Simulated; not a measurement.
# Si2Cu2Lu2, r2SCAN: a self-consistent calculation at fixed positions

Program: an electronic-structure code (development build), plane waves with its own PAW datasets. The cell is a slab in vacuum. It was generated, and needn't be a real material.

## Input

Lengths are in Å, energies in eV and positions fractional. Keys for the starting density, mixing and convergence are left out.

```yaml
crystal:
  lattice:
    - [6.800525, 0.0, 0.0]
    - [0.122659, -6.879863, 0.0]
    - [0.0, 0.0, 14.184629]
  atoms:
    - { symbol: Si, position: [0.721903, 0.551757, 0.086575] }
    - { symbol: Si, position: [0.229545, 0.866438, 0.051598] }
    - { symbol: Cu, position: [0.272947, 0.571295, 0.085588] }
    - { symbol: Cu, position: [0.741442, 0.90693, 0.066292] }
    - { symbol: Lu, position: [0.981468, 0.251827, 0.052872] }
    - { symbol: Lu, position: [0.513526, 0.271348, 0.072609] }
kpoints:
  mp_grid: { grid: [3, 3, 1], shift: [0.0, 0.5, 0.0] }
magnetization:
  spin_polarized: false
scf:
  occupations: { method: methfessel_paxton, width: 0.0111 }
  lower_state_search: "off"
hamiltonian:
  pseudopotentials: { kind: paw }
  xc: r2scan
basis:
  ecutwfc: 500
```

## Result

- Free energy: -44019.8685 eV per cell, -7336.6447 eV per atom (its zero depends on the PAW datasets)
- Energy extrapolated to zero smearing: -44019.8685 eV per cell
- Valence electrons: 96
- k-points at the start of the run: 5
- Spin: not polarised

Electrons near each atom are the smooth valence density's integral over a sphere (radii in Å: Si 1.40, Cu 1.40, Lu 1.40). The spheres may overlap, only waves up to 11 Å⁻¹ are summed, and the values aren't ionic charges.

| Atom | Electrons |
|---|---|
| Si 1 | 3.24 |
| Si 2 | 3.03 |
| Cu 3 | 18.56 |
| Cu 4 | 18.23 |
| Lu 5 | 22.71 |
| Lu 6 | 22.93 |

Long-wave Fourier components of the smooth valence density, as its integral over the cell times exp(-iG·r), in electrons:

| h k l | d, Å | Re | Im |
|---|---|---|---|
| 0 0 1 | 14.185 | 85.0 | -39.1 |
| 0 0 2 | 7.092 | 56.7 | -66.2 |
| 0 1 0 | 6.880 | -5.56 | -23.9 |
| 1 0 0 | 6.799 | -3.81 | 4.82 |
| 0 1 1 | 6.190 | -11.7 | -17.8 |
| 0 1 -1 | 6.190 | 4.14 | -26.8 |
| 1 0 1 | 6.131 | -1.72 | 9.41 |
| 1 0 -1 | 6.131 | -2.73 | 0.73 |
| 0 1 2 | 4.938 | -14.0 | -11.3 |
| 0 1 -2 | 4.938 | 15.0 | -24.4 |
| 1 0 2 | 4.908 | 3.27 | 12.4 |
| 1 0 -2 | 4.908 | 0.34 | -1.01 |
| 1 1 0 | 4.880 | 8.00 | 23.4 |
| 1 -1 0 | 4.794 | 1.46 | 26.5 |

This state isn't known to be the ground state.
